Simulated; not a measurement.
# Al2Na2F7O, r2SCAN: a self-consistent calculation at fixed positions

Program: an electronic-structure code (development build), plane waves with its own PAW datasets. The cell is a crystal's, with a point defect. It was generated, and needn't be a real material.

## Input

Lengths are in Å, energies in eV and positions fractional. Keys for the starting density, mixing and convergence are left out.

```yaml
crystal:
  lattice:
    - [3.697442, -0.005385, 0.109401]
    - [1.859862, -7.205508, 0.125364]
    - [-0.159349, 0.049751, -5.124895]
  atoms:
    - { symbol: Al, position: [0.586679, 0.820643, 0.731266] }
    - { symbol: Al, position: [0.428962, 0.157511, 0.255376] }
    - { symbol: Na, position: [0.226203, 0.610564, 0.2545] }
    - { symbol: Na, position: [0.815265, 0.388984, 0.744614] }
    - { symbol: F, position: [0.67014, 0.675166, 0.004772] }
    - { symbol: F, position: [0.383042, 0.331655, 0.490742] }
    - { symbol: F, position: [0.324743, 0.330624, 0.992299] }
    - { symbol: F, position: [0.664606, 0.662728, 0.530747] }
    - { symbol: F, position: [0.047803, 0.85824, 0.764579] }
    - { symbol: O, position: [0.91104, 0.16797, 0.252897] }
    - { symbol: F, position: [0.497407, 0.006227, 0.996563] }
    - { symbol: F, position: [0.500199, 0.992333, 0.491552] }
kpoints:
  mp_grid: { grid: [5, 3, 4], shift: [0.5, 0.5, 0.0] }
magnetization:
  spin_polarized: false
scf:
  occupations: { method: cold, width: 0.0412 }
  lower_state_search: "off"
hamiltonian:
  pseudopotentials: { kind: paw }
  xc: r2scan
basis:
  ecutwfc: 500
```

## Result

- Free energy: -10309.1379 eV per cell, -859.0948 eV per atom (its zero depends on the PAW datasets)
- Energy extrapolated to zero smearing: -10309.1381 eV per cell
- Valence electrons: 79
- k-points at the start of the run: 31
- Spin: not polarised

Electrons near each atom are the smooth valence density's integral over a sphere (radii in Å: Al 1.40, Na 1.40, F 0.96, O 0.95). The spheres may overlap, only waves up to 11 Å⁻¹ are summed, and the values aren't ionic charges.

| Atom | Electrons |
|---|---|
| Al 1 | 5.90 |
| Al 2 | 5.44 |
| Na 3 | 8.36 |
| Na 4 | 8.46 |
| F 5 | 6.82 |
| F 6 | 6.82 |
| F 7 | 6.78 |
| F 8 | 6.92 |
| F 9 | 6.83 |
| O 10 | 5.60 |
| F 11 | 6.86 |
| F 12 | 6.89 |

Long-wave Fourier components of the smooth valence density, as its integral over the cell times exp(-iG·r), in electrons:

| h k l | d, Å | Re | Im |
|---|---|---|---|
| 0 1 0 | 7.202 | -3.32 | 0.33 |
| 0 0 1 | 5.117 | 0.05 | 1.74 |
| 0 1 -1 | 4.210 | 3.59 | -0.23 |
| 0 1 1 | 4.134 | -1.57 | 0.75 |
| 0 2 0 | 3.601 | -2.71 | 1.64 |
| 1 1 0 | 3.578 | -9.02 | 0.65 |
| 1 0 0 | 3.575 | -12.5 | 1.39 |
| 1 1 -1 | 3.024 | -10.5 | 1.43 |
| 1 0 -1 | 3.007 | 12.0 | -4.43 |
| 0 2 -1 | 2.972 | 21.1 | -0.59 |
| 1 2 0 | 2.930 | -0.34 | 0.93 |
| 1 -1 0 | 2.924 | 1.81 | -0.70 |
| 0 2 1 | 2.918 | -22.7 | 0.33 |
| 1 0 1 | 2.859 | -7.63 | 1.63 |

This state isn't known to be the ground state.
